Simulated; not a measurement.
# P4K4Pd2, a composed functional: a self-consistent calculation at fixed positions

Program: an electronic-structure code (development build), plane waves with its own PAW datasets. The cell is strained, with displaced atoms. It was generated, and needn't be a real material.

## Input

Lengths are in Å, energies in eV and positions fractional. Keys for the starting density, mixing and convergence are left out.

```yaml
crystal:
  lattice:
    - [6.533606, -0.078159, -0.017013]
    - [3.352268, -7.020873, 0.074655]
    - [0.015795, 0.070608, -6.060696]
  atoms:
    - { symbol: P, position: [0.291636, 0.774166, 0.765417] }
    - { symbol: P, position: [0.728776, 0.222602, 0.251667] }
    - { symbol: P, position: [0.052025, 0.220465, 0.261373] }
    - { symbol: P, position: [0.947154, 0.764309, 0.74204] }
    - { symbol: K, position: [0.417314, 0.158182, 0.767526] }
    - { symbol: K, position: [0.58279, 0.841971, 0.237626] }
    - { symbol: Pd, position: [0.007071, 0.990519, 0.012084] }
    - { symbol: Pd, position: [0.994193, 0.002604, 0.503462] }
    - { symbol: K, position: [0.710964, 0.574061, 0.750154] }
    - { symbol: K, position: [0.277191, 0.425857, 0.239951] }
kpoints:
  mp_grid: { grid: [3, 3, 3], shift: [0.5, 0.0, 0.0] }
magnetization:
  spin_polarized: false
scf:
  occupations: { method: fermi_dirac }
  lower_state_search: "off"
hamiltonian:
  pseudopotentials: { kind: paw }
  xc: { exchange: r2scan, correlation: pbesol }
basis:
  ecutwfc: 500
```

## Result

- Free energy: -23220.5522 eV per cell, -2322.0552 eV per atom (its zero depends on the PAW datasets)
- Energy extrapolated to zero smearing: -23220.5482 eV per cell
- Valence electrons: 92
- k-points at the start of the run: 14
- Spin: not polarised

Electrons near each atom are the smooth valence density's integral over a sphere (radii in Å: P 1.39, K 1.40, Pd 1.40). The spheres may overlap, only waves up to 11 Å⁻¹ are summed, and the values aren't ionic charges.

| Atom | Electrons |
|---|---|
| P 1 | 4.68 |
| P 2 | 4.86 |
| P 3 | 4.84 |
| P 4 | 4.58 |
| K 5 | 7.82 |
| K 6 | 7.82 |
| Pd 7 | 17.45 |
| Pd 8 | 17.38 |
| K 9 | 8.06 |
| K 10 | 7.98 |

Long-wave Fourier components of the smooth valence density, as its integral over the cell times exp(-iG·r), in electrons:

| h k l | d, Å | Re | Im |
|---|---|---|---|
| 0 1 0 | 6.979 | 30.2 | 0.83 |
| 0 0 1 | 6.059 | 1.67 | -0.84 |
| 1 1 0 | 5.972 | 21.1 | -0.03 |
| 1 0 0 | 5.862 | 22.0 | -0.13 |
| 0 1 -1 | 4.630 | 8.28 | 2.42 |
| 0 1 1 | 4.523 | -7.59 | -0.05 |
| 1 1 -1 | 4.264 | -3.78 | 1.09 |
| 1 0 1 | 4.245 | -3.99 | -3.59 |
| 1 1 1 | 4.243 | 1.97 | -0.41 |
| 1 0 -1 | 4.182 | 0.84 | -0.33 |
| 1 2 0 | 3.834 | 31.2 | 0.67 |
| 1 -1 0 | 3.747 | 30.7 | -0.07 |
| 0 2 0 | 3.489 | 19.0 | 0.58 |
| 2 1 0 | 3.266 | 41.2 | 1.29 |

This state isn't known to be the ground state.
